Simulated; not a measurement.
# In8Ho4Os4, PBE: a self-consistent calculation at fixed positions

Program: an electronic-structure code (development build), plane waves with its own PAW datasets. The cell is a known structure type with other elements put in, then strained and with its atoms displaced. It was generated, and needn't be a real material.

## Input

Lengths are in Å, energies in eV and positions fractional. Keys for the starting density, mixing and convergence are left out.

```yaml
crystal:
  lattice:
    - [-0.29228, -0.061853, 9.196339]
    - [4.586453, -0.006589, -0.144651]
    - [2.426906, 9.147841, -4.728388]
  atoms:
    - { symbol: In, position: [0.630726, 0.189926, 0.588035] }
    - { symbol: In, position: [0.043696, 0.791384, 0.409697] }
    - { symbol: In, position: [0.369525, 0.809802, 0.426314] }
    - { symbol: In, position: [0.967193, 0.195349, 0.598422] }
    - { symbol: In, position: [0.075247, 0.408842, 0.148637] }
    - { symbol: In, position: [0.926917, 0.575572, 0.848262] }
    - { symbol: Ho, position: [0.702587, 0.796792, 0.404526] }
    - { symbol: Ho, position: [0.29057, 0.206122, 0.600043] }
    - { symbol: Ho, position: [0.263115, 0.999575, 0.002217] }
    - { symbol: Ho, position: [0.723469, 0.996754, 0.995311] }
    - { symbol: Os, position: [0.394778, 0.340835, 0.305024] }
    - { symbol: Os, position: [0.09212, 0.651128, 0.708379] }
    - { symbol: Os, position: [0.621883, 0.627067, 0.719314] }
    - { symbol: Os, position: [0.910027, 0.337051, 0.289281] }
    - { symbol: In, position: [0.588002, 0.41189, 0.145585] }
    - { symbol: In, position: [0.416533, 0.565269, 0.852775] }
kpoints:
  mp_grid: { grid: [3, 4, 2], shift: [0.5, 0.5, 0.0] }
magnetization:
  spin_polarized: false
scf:
  occupations: { method: fermi_dirac }
  lower_state_search: "off"
hamiltonian:
  pseudopotentials: { kind: paw }
  xc: pbe
basis:
  ecutwfc: 420
```

## Result

- Free energy: -135586.1269 eV per cell, -8474.1329 eV per atom (its zero depends on the PAW datasets)
- Energy extrapolated to zero smearing: -135584.6057 eV per cell
- Valence electrons: 252
- k-points at the start of the run: 12
- Spin: not polarised

Electrons near each atom are the smooth valence density's integral over a sphere (radii in Å: In 1.40, Ho 1.40, Os 1.40). The spheres may overlap, only waves up to 11 Å⁻¹ are summed, and the values aren't ionic charges.

| Atom | Electrons |
|---|---|
| In 1 | 11.71 |
| In 2 | 11.72 |
| In 3 | 11.73 |
| In 4 | 11.74 |
| In 5 | 11.67 |
| In 6 | 11.76 |
| Ho 7 | 18.90 |
| Ho 8 | 18.94 |
| Ho 9 | 18.80 |
| Ho 10 | 18.81 |
| Os 11 | 14.78 |
| Os 12 | 14.90 |
| Os 13 | 14.81 |
| Os 14 | 14.85 |
| In 15 | 11.66 |
| In 16 | 11.68 |

Long-wave Fourier components of the smooth valence density, as its integral over the cell times exp(-iG·r), in electrons:

| h k l | d, Å | Re | Im |
|---|---|---|---|
| 0 0 1 | 9.120 | -20.7 | 3.01 |
| 1 0 -1 | 8.245 | -8.44 | 1.54 |
| 1 0 0 | 8.158 | -5.25 | -0.06 |
| 1 0 -2 | 5.100 | 1.52 | 0.73 |
| 1 0 1 | 5.039 | 5.54 | 2.38 |
| 2 0 -1 | 4.591 | -26.8 | -0.43 |
| 0 0 2 | 4.560 | 8.30 | 1.65 |
| 0 1 0 | 4.445 | -7.66 | -3.62 |
| 0 1 1 | 4.438 | -14.6 | -3.18 |
| 1 -1 -1 | 4.206 | -19.7 | -1.63 |
| 2 0 -2 | 4.123 | -7.64 | -3.10 |
| 2 0 0 | 4.079 | -9.97 | -5.87 |
| 1 1 0 | 3.998 | -19.8 | -0.29 |
| 1 -1 -2 | 3.823 | 4.92 | -0.08 |

This state isn't known to be the ground state.
